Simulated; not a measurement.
# HoSi2Pt2, PBE +U: a self-consistent calculation at fixed positions

Program: an electronic-structure code (development build), plane waves with its own PAW datasets. The cell is strained, with displaced atoms. It was generated, and needn't be a real material.

## Input

Lengths are in Å, energies in eV and positions fractional. Keys for the starting density, mixing and convergence are left out.

```yaml
crystal:
  lattice:
    - [0.006429, 4.12326, 0.019557]
    - [4.051836, 0.006429, -0.006717]
    - [2.037094, 2.041664, -4.821986]
  atoms:
    - { symbol: Ho, position: [0.998688, 0.002921, 0.000276], spin: 4.0 }
    - { symbol: Si, position: [0.374314, 0.376709, 0.257822], spin: 0.0 }
    - { symbol: Si, position: [0.632158, 0.611149, 0.746261], spin: 0.0 }
    - { symbol: Pt, position: [0.756255, 0.229644, 0.502564], spin: 0.0 }
    - { symbol: Pt, position: [0.253948, 0.75436, 0.511175], spin: 0.0 }
kpoints:
  mp_grid: { grid: [5, 5, 4], shift: [0.0, 0.0, 0.0] }
magnetization:
  spin_polarized: true
scf:
  occupations: { method: fermi_dirac }
hamiltonian:
  pseudopotentials: { kind: paw }
  xc: pbe
  hubbard:
    projectors: all-electron-ortho-atomic
    sites: [{ species: Ho, l: f, u_eff: 3.11 }]
basis:
  ecutwfc: 420
```

## Result

- Free energy: -37640.8823 eV per cell, -7528.1765 eV per atom (its zero depends on the PAW datasets)
- Energy extrapolated to zero smearing: -37640.8212 eV per cell
- Valence electrons: 65
- k-points at the start of the run: 51
- Spin: collinear
- Total spin moment of the cell: about 3.9 μB

Electrons near each atom are the smooth valence density's integral over a sphere (radii in Å: Ho 1.40, Si 1.40, Pt 1.40). The spheres may overlap, only waves up to 11 Å⁻¹ are summed, and the values aren't ionic charges. The spin moments are the program's own, from other spheres that don't overlap.

| Atom | Electrons | Spin moment, μB |
|---|---|---|
| Ho 1 | 18.86 | 3.79 |
| Si 2 | 4.09 | 0.00 |
| Si 3 | 4.19 | 0.00 |
| Pt 4 | 17.48 | 0.01 |
| Pt 5 | 17.48 | 0.01 |

Eigenvalues of the Hubbard occupation matrices (spin up; spin down):

- Ho 1 4f: 1.00 1.00 1.00 1.00 1.00 1.00 1.00; 0.01 0.01 0.01 0.24 1.00 1.00 1.00

Long-wave Fourier components of the smooth valence density, as its integral over the cell times exp(-iG·r), in electrons:

| h k l | d, Å | Re | Im |
|---|---|---|---|
| 0 0 1 | 4.828 | -12.2 | 1.24 |
| 1 0 0 | 3.805 | 13.2 | 0.18 |
| 1 0 1 | 3.779 | 13.4 | 0.15 |
| 0 1 1 | 3.741 | 10.4 | -0.39 |
| 0 1 0 | 3.732 | 14.7 | -0.29 |
| 1 1 1 | 2.894 | -5.90 | 0.39 |
| 1 -1 0 | 2.885 | -5.86 | 1.96 |
| 1 0 -1 | 2.549 | 12.1 | 0.11 |
| 1 0 2 | 2.526 | 11.8 | 0.12 |
| 0 1 2 | 2.524 | 15.0 | -0.33 |
| 0 1 -1 | 2.516 | 11.6 | -0.24 |
| 1 1 0 | 2.487 | 29.3 | 0.20 |
| 1 -1 -1 | 2.487 | 29.0 | -0.36 |
| 1 1 2 | 2.478 | 28.9 | -1.35 |

This state isn't known to be the ground state. An open f shell has many self-consistent states, and a run often ends in a higher one.
